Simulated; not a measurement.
# PbTiO3, a composed functional: a self-consistent calculation at fixed positions

Program: an electronic-structure code (development build), plane waves with its own PAW datasets. The cell is a known structure type with other elements put in, at an estimated volume. It was generated, and needn't be a real material.

## Input

Lengths are in Å, energies in eV and positions fractional. Keys for the starting density, mixing and convergence are left out.

```yaml
crystal:
  lattice:
    - [-3.86075367, 0.0, 0.0]
    - [0.0, -2.74268403, 2.74897261]
    - [0.0, 2.74268403, 2.74897261]
  atoms:
    - { symbol: Pb, position: [0.0, 0.0, 0.0] }
    - { symbol: Ti, position: [0.5, 0.51, 0.51], spin: 1.0 }
    - { symbol: O, position: [0.0, 0.49, 0.49] }
    - { symbol: O, position: [0.5, 0.984, 0.49] }
    - { symbol: O, position: [0.5, 0.49, 0.984] }
kpoints:
  mp_grid: { grid: [3, 3, 3], shift: [0, 0, 0] }
magnetization:
  spin_polarized: true
scf:
  occupations: { method: cold, width: 0.1344 }
hamiltonian:
  pseudopotentials: { kind: paw }
  xc: { exchange: pbesol, correlation: pbesol, exx: { coeff: 0.07 } }
basis:
  ecutwfc: 420
```

## Result

The hybrid ran on the mesh above. Its free energy and density were then corrected to a 5×5×5 mesh, by adding the change that a PBEsol run showed between the two meshes.

- Free energy: -15930.8456 eV per cell, -3186.1691 eV per atom (its zero depends on the PAW datasets)
- Valence electrons: 44
- k-points at the start of the run: 8
- Spin: collinear, with every site's spin moment under 0.01 μB

Electrons near each atom are the smooth valence density's integral over a sphere (radii in Å: Pb 1.40, Ti 1.40, O 0.95). The spheres may overlap, only waves up to 11 Å⁻¹ are summed, and the values aren't ionic charges.

| Atom | Electrons |
|---|---|
| Pb 1 | 11.82 |
| Ti 2 | 12.32 |
| O 3 | 5.73 |
| O 4 | 5.73 |
| O 5 | 5.73 |

Long-wave Fourier components of the smooth valence density, as the integral over the cell of the density times exp(-iG·r), in electrons:

| h k l | d, Å | Re | Im |
|---|---|---|---|
| 0 0 1 | 3.883 | -4.34 | 0.43 |
| 0 1 0 | 3.883 | -4.34 | 0.43 |
| 1 0 0 | 3.861 | -4.34 | 0.00 |
| 0 1 1 | 2.749 | 9.24 | -1.71 |
| 0 1 -1 | 2.743 | 9.19 | 0.00 |
| 1 0 1 | 2.738 | 9.17 | -0.86 |
| 1 0 -1 | 2.738 | 9.17 | 0.86 |
| 1 1 0 | 2.738 | 9.17 | -0.86 |
| 1 -1 0 | 2.738 | 9.17 | 0.86 |
| 1 1 1 | 2.239 | 10.1 | 2.30 |
| 1 -1 -1 | 2.239 | 10.1 | -2.30 |
| 1 1 -1 | 2.236 | 10.2 | 0.00 |
| 1 -1 1 | 2.236 | 10.2 | 0.00 |
| 0 0 2 | 1.942 | 17.2 | 0.76 |

This state isn't known to be the ground state. A hybrid can settle in a wrong state on a partly filled d or f shell, so these values are doubtful.
